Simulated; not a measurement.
# Si2Gd, PBE: a self-consistent calculation at fixed positions

Program: an electronic-structure code (development build), plane waves with its own PAW datasets. The cell is a known structure type with other elements put in, at an estimated volume. It was generated, and needn't be a real material.

## Input

Lengths are in Å, energies in eV and positions fractional. Keys for the starting density, mixing and convergence are left out.

```yaml
crystal:
  lattice:
    - [3.773407, 0.0, 0.0]
    - [-1.886704, 3.267867, 0.0]
    - [0.0, 0.0, 4.451666]
  atoms:
    - { symbol: Si, position: [0.3333, 0.6667, 0.5] }
    - { symbol: Si, position: [0.6666, 0.3333, 0.5] }
    - { symbol: Gd, position: [0.0, 0.0, 0.0] }
kpoints:
  mp_grid: { grid: [6, 6, 4], shift: [0.0, 0.0, 0.0] }
magnetization:
  spin_polarized: false
scf:
  occupations: { method: fermi_dirac, width: 0.0104 }
  lower_state_search: "off"
hamiltonian:
  pseudopotentials: { kind: paw }
  xc: pbe
basis:
  ecutwfc: 420
```

## Result

- Free energy: -10597.9645 eV per cell, -3532.6548 eV per atom (its zero depends on the PAW datasets)
- Energy extrapolated to zero smearing: -10597.9609 eV per cell
- Valence electrons: 26
- k-points at the start of the run: 39
- Spin: not polarised

Electrons near each atom are the smooth valence density's integral over a sphere (radii in Å: Si 1.40, Gd 1.40). The spheres may overlap, only waves up to 11 Å⁻¹ are summed, and the values aren't ionic charges.

| Atom | Electrons |
|---|---|
| Si 1 | 3.97 |
| Si 2 | 3.97 |
| Gd 3 | 15.93 |

Long-wave Fourier components of the smooth valence density, as its integral over the cell times exp(-iG·r), in electrons:

| h k l | d, Å | Re | Im |
|---|---|---|---|
| 0 0 1 | 4.452 | 9.15 | 0.00 |
| 0 1 0 | 3.268 | 9.87 | 0.00 |
| 1 0 0 | 3.268 | 9.87 | 0.00 |
| 1 -1 0 | 3.268 | 9.87 | 0.00 |
| 0 1 1 | 2.634 | 10.0 | 0.00 |
| 0 1 -1 | 2.634 | 10.0 | 0.00 |
| 1 0 1 | 2.634 | 10.0 | 0.00 |
| 1 0 -1 | 2.634 | 10.0 | 0.00 |
| 1 -1 1 | 2.634 | 10.0 | 0.00 |
| 1 -1 -1 | 2.634 | 10.0 | 0.00 |
| 0 0 2 | 2.226 | 8.15 | 0.00 |
| 1 1 0 | 1.887 | 5.85 | 0.00 |
| 1 -2 0 | 1.887 | 5.85 | 0.00 |
| 2 -1 0 | 1.887 | 5.85 | 0.00 |

This state isn't known to be the ground state.
